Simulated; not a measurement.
# LuSe2Rh, PBE: a self-consistent calculation at fixed positions

Program: an electronic-structure code (development build), plane waves with its own PAW datasets. The cell is a known structure type with other elements put in, at an estimated volume. It was generated, and needn't be a real material.

## Input

Lengths are in Å, energies in eV and positions fractional. Keys for the starting density, mixing and convergence are left out.

```yaml
crystal:
  lattice:
    - [1.970679, 3.413316, 0.0]
    - [-1.970679, 3.413316, 0.0]
    - [0.0, -2.275541, 6.659945]
  atoms:
    - { symbol: Lu, position: [0.0, 0.0, 0.0] }
    - { symbol: Se, position: [0.25716, 0.25716, 0.77148] }
    - { symbol: Se, position: [0.74284, 0.74284, 0.22852] }
    - { symbol: Rh, position: [0.5, 0.5, 0.5] }
kpoints:
  mp_grid: { grid: [5, 5, 3], shift: [0.5, 0.5, 0.0] }
magnetization:
  spin_polarized: false
scf:
  occupations: { method: fermi_dirac }
  lower_state_search: "off"
hamiltonian:
  pseudopotentials: { kind: paw }
  xc: pbe
basis:
  ecutwfc: 420
```

## Result

- Free energy: -32075.9276 eV per cell, -8018.9819 eV per atom (its zero depends on the PAW datasets)
- Energy extrapolated to zero smearing: -32075.8550 eV per cell
- Valence electrons: 74
- k-points at the start of the run: 24
- Spin: not polarised

Electrons near each atom are the smooth valence density's integral over a sphere (radii in Å: Lu 1.40, Se 1.40, Rh 1.40). The spheres may overlap, only waves up to 11 Å⁻¹ are summed, and the values aren't ionic charges.

| Atom | Electrons |
|---|---|
| Lu 1 | 22.96 |
| Se 2 | 15.14 |
| Se 3 | 15.14 |
| Rh 4 | 15.74 |

Long-wave Fourier components of the smooth valence density, as its integral over the cell times exp(-iG·r), in electrons:

| h k l | d, Å | Re | Im |
|---|---|---|---|
| 0 0 1 | 6.660 | 11.3 | 0.00 |
| 1 1 -1 | 3.365 | 5.49 | 0.00 |
| 0 1 0 | 3.365 | 5.49 | 0.00 |
| 1 0 0 | 3.365 | 5.49 | 0.00 |
| 0 0 2 | 3.330 | 7.45 | 0.00 |
| 0 1 -1 | 3.230 | 6.49 | 0.00 |
| 1 0 -1 | 3.230 | 6.49 | 0.00 |
| 1 1 0 | 3.230 | 6.50 | 0.00 |
| 1 1 -2 | 2.818 | 47.2 | 0.00 |
| 0 1 1 | 2.818 | 47.2 | 0.00 |
| 1 0 1 | 2.818 | 47.2 | 0.00 |
| 0 1 -2 | 2.595 | 1.78 | 0.00 |
| 1 0 -2 | 2.595 | 1.78 | 0.00 |
| 1 1 1 | 2.595 | 1.79 | 0.00 |

This state isn't known to be the ground state.
